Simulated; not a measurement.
# Ru4Zr4, r2SCAN: a self-consistent calculation at fixed positions

Program: an electronic-structure code (development build), plane waves with its own PAW datasets. The cell is strained, with displaced atoms. It was generated, and needn't be a real material.

## Input

Lengths are in Å, energies in eV and positions fractional. Keys for the starting density, mixing and convergence are left out.

```yaml
crystal:
  lattice:
    - [3.223382, 0.013364, -3.245732]
    - [0.019404, 6.529975, -0.007323]
    - [3.221077, 0.00604, 3.243427]
  atoms:
    - { symbol: Ru, position: [0.018756, 0.998309, 0.011491] }
    - { symbol: Ru, position: [0.984092, 0.522005, 0.996267] }
    - { symbol: Ru, position: [0.504667, 0.01622, 0.493968] }
    - { symbol: Ru, position: [0.503004, 0.492643, 0.517903] }
    - { symbol: Zr, position: [0.967532, 0.259878, 0.486565] }
    - { symbol: Zr, position: [0.976099, 0.736226, 0.490605] }
    - { symbol: Zr, position: [0.479926, 0.25275, 0.009687] }
    - { symbol: Zr, position: [0.514798, 0.759241, 0.008656] }
kpoints:
  mp_grid: { grid: [4, 3, 4], shift: [0.0, 0.5, 0.0] }
magnetization:
  spin_polarized: false
scf:
  occupations: { method: fermi_dirac, width: 0.0975 }
  lower_state_search: "off"
hamiltonian:
  pseudopotentials: { kind: paw }
  xc: r2scan
basis:
  ecutwfc: 500
```

## Result

- Free energy: -40348.0122 eV per cell, -5043.5015 eV per atom (its zero depends on the PAW datasets)
- Energy extrapolated to zero smearing: -40347.9909 eV per cell
- Valence electrons: 112
- k-points at the start of the run: 26
- Spin: not polarised

Electrons near each atom are the smooth valence density's integral over a sphere (radii in Å: Ru 1.40, Zr 1.40). The spheres may overlap, only waves up to 11 Å⁻¹ are summed, and the values aren't ionic charges.

| Atom | Electrons |
|---|---|
| Ru 1 | 15.27 |
| Ru 2 | 15.36 |
| Ru 3 | 15.28 |
| Ru 4 | 15.35 |
| Zr 5 | 10.22 |
| Zr 6 | 10.23 |
| Zr 7 | 10.20 |
| Zr 8 | 10.20 |

Long-wave Fourier components of the smooth valence density, as the integral over the cell of the density times exp(-iG·r), in electrons:

| h k l | d, Å | Re | Im |
|---|---|---|---|
| 0 1 0 | 6.530 | -0.99 | -0.03 |
| 1 0 0 | 4.574 | -0.31 | 3.15 |
| 0 0 1 | 4.571 | 0.07 | -1.90 |
| 1 1 0 | 3.757 | -2.58 | 0.94 |
| 0 1 1 | 3.749 | 1.22 | 0.64 |
| 0 1 -1 | 3.740 | 1.72 | 6.19 |
| 1 -1 0 | 3.736 | 0.07 | -5.98 |
| 0 2 0 | 3.265 | 15.3 | -3.15 |
| 1 0 -1 | 3.245 | 15.8 | -1.75 |
| 1 0 1 | 3.222 | 15.8 | -4.63 |
| 1 1 -1 | 2.908 | -0.90 | -2.65 |
| 1 -1 -1 | 2.903 | 2.24 | -2.47 |
| 1 1 1 | 2.896 | -1.23 | -1.40 |
| 1 -1 1 | 2.883 | 2.42 | -1.31 |

This state isn't known to be the ground state.
